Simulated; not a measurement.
# F8Ag2Na2, a composed functional: a self-consistent calculation at fixed positions

Program: an electronic-structure code (development build), plane waves with its own PAW datasets. The cell is strained, with displaced atoms. It was generated, and needn't be a real material.

## Input

Lengths are in Å, energies in eV and positions fractional. Keys for the starting density, mixing and convergence are left out.

```yaml
crystal:
  lattice:
    - [0.004907, 5.573193, -0.007711]
    - [5.566422, 0.004907, 0.004409]
    - [2.781463, 2.796399, -5.311575]
  atoms:
    - { symbol: F, position: [0.773698, 0.32037, 0.757071] }
    - { symbol: F, position: [0.327415, 0.468109, 0.762585] }
    - { symbol: F, position: [0.424567, 0.973834, 0.802005] }
    - { symbol: F, position: [0.936526, 0.746519, 0.779511] }
    - { symbol: F, position: [0.685682, 0.535566, 0.244354] }
    - { symbol: F, position: [0.167048, 0.63023, 0.305895] }
    - { symbol: F, position: [0.033388, 0.222913, 0.270355] }
    - { symbol: F, position: [0.573854, 0.079605, 0.232733] }
    - { symbol: Ag, position: [0.537933, 0.986569, 0.99859] }
    - { symbol: Ag, position: [3.2e-05, 0.486587, 0.015943] }
    - { symbol: Na, position: [0.248552, 0.255582, 0.475729] }
    - { symbol: Na, position: [0.720417, 0.742146, 0.524448] }
kpoints:
  mp_grid: { grid: [4, 4, 4], shift: [0.5, 0.5, 0.0] }
magnetization:
  spin_polarized: false
scf:
  occupations: { method: fermi_dirac }
  lower_state_search: "off"
hamiltonian:
  pseudopotentials: { kind: paw }
  xc: { exchange: { slater: 0.17, b88: 0.83 }, correlation: lyp }
basis:
  ecutwfc: 420
```

## Result

- Free energy: -24557.5216 eV per cell, -2046.4601 eV per atom (its zero depends on the PAW datasets)
- Energy extrapolated to zero smearing: -24557.5212 eV per cell
- Valence electrons: 112
- k-points at the start of the run: 32
- Spin: not polarised

Electrons near each atom are the smooth valence density's integral over a sphere (radii in Å: F 0.96, Ag 1.40, Na 1.40). The spheres may overlap, only waves up to 11 Å⁻¹ are summed, and the values aren't ionic charges.

| Atom | Electrons |
|---|---|
| F 1 | 6.69 |
| F 2 | 6.69 |
| F 3 | 6.83 |
| F 4 | 6.75 |
| F 5 | 6.70 |
| F 6 | 6.61 |
| F 7 | 6.76 |
| F 8 | 6.70 |
| Ag 9 | 19.00 |
| Ag 10 | 19.15 |
| Na 11 | 8.43 |
| Na 12 | 8.32 |

Long-wave Fourier components of the smooth valence density, as the integral over the cell of the density times exp(-iG·r), in electrons:

| h k l | d, Å | Re | Im |
|---|---|---|---|
| 0 0 1 | 5.310 | 18.5 | -1.56 |
| 1 0 1 | 4.941 | -2.43 | 1.24 |
| 0 1 0 | 4.933 | -7.59 | -2.90 |
| 1 0 0 | 4.929 | -1.53 | 5.62 |
| 0 1 1 | 4.927 | -2.34 | 2.27 |
| 1 1 1 | 3.942 | -22.9 | 3.73 |
| 1 -1 0 | 3.935 | -25.3 | 4.47 |
| 1 1 2 | 3.166 | -40.0 | -1.48 |
| 1 -1 1 | 3.166 | -32.8 | 3.11 |
| 1 1 0 | 3.164 | -40.2 | 2.48 |
| 1 -1 -1 | 3.157 | -44.0 | -0.35 |
| 1 0 2 | 2.992 | 8.71 | 0.15 |
| 0 1 -1 | 2.989 | 8.66 | -1.67 |
| 0 1 2 | 2.985 | 5.91 | 5.76 |

This state isn't known to be the ground state.
